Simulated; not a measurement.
# Rh2Bi4, r2SCAN: a self-consistent calculation at fixed positions

Program: an electronic-structure code (development build), plane waves with its own PAW datasets. The cell is a known structure type with other elements put in, at an estimated volume. It was generated, and needn't be a real material.

## Input

Lengths are in Å, energies in eV and positions fractional. Keys for the starting density, mixing and convergence are left out.

```yaml
crystal:
  lattice:
    - [-3.78043204, 3.78043204, 3.26190322]
    - [3.78043204, -3.78043204, 3.26190322]
    - [3.78043204, 3.78043204, -3.26190322]
  atoms:
    - { symbol: Rh, position: [0.25, 0.25, 0.0] }
    - { symbol: Rh, position: [0.75, 0.75, 0.0] }
    - { symbol: Bi, position: [0.6667, 0.1667, 0.8334] }
    - { symbol: Bi, position: [0.1667, 0.3333, 0.5] }
    - { symbol: Bi, position: [0.3333, 0.8333, 0.1666] }
    - { symbol: Bi, position: [0.8333, 0.6667, 0.5] }
kpoints:
  mp_grid: { grid: [4, 4, 4], shift: [0.0, 0.0, 0.0] }
magnetization:
  spin_polarized: false
scf:
  occupations: { method: tetrahedron }
  lower_state_search: "off"
hamiltonian:
  pseudopotentials: { kind: paw }
  xc: r2scan
basis:
  ecutwfc: 500
```

## Result

- Free energy: -62472.2329 eV per cell, -10412.0388 eV per atom (its zero depends on the PAW datasets)
- Valence electrons: 94
- k-points at the start of the run: 13
- Spin: not polarised

Electrons near each atom are the smooth valence density's integral over a sphere (radii in Å: Rh 1.40, Bi 1.40). The spheres may overlap, only waves up to 11 Å⁻¹ are summed, and the values aren't ionic charges.

| Atom | Electrons |
|---|---|
| Rh 1 | 15.84 |
| Rh 2 | 15.84 |
| Bi 3 | 12.62 |
| Bi 4 | 12.62 |
| Bi 5 | 12.62 |
| Bi 6 | 12.62 |

Long-wave Fourier components of the smooth valence density, as its integral over the cell times exp(-iG·r), in electrons:

| h k l | d, Å | Re | Im |
|---|---|---|---|
| 0 0 1 | 5.346 | 17.3 | 0.00 |
| 1 -1 0 | 5.346 | 17.3 | 0.00 |
| 1 -1 1 | 3.780 | 5.84 | 0.00 |
| 1 -1 -1 | 3.780 | 5.84 | 0.00 |
| 1 1 -1 | 3.262 | 11.3 | 0.00 |
| 1 0 -2 | 3.002 | 23.6 | 0.00 |
| 2 -1 -1 | 3.002 | -23.6 | 0.00 |
| 0 1 1 | 3.002 | 23.6 | 0.00 |
| 0 1 -2 | 3.002 | -23.6 | 0.00 |
| 1 0 1 | 3.002 | -23.6 | 0.00 |
| 1 -2 0 | 3.002 | -23.6 | 0.00 |
| 1 -2 1 | 3.002 | 23.6 | 0.00 |
| 2 -1 0 | 3.002 | 23.6 | 0.00 |
| 1 1 0 | 2.785 | -27.3 | 0.00 |

This state isn't known to be the ground state.
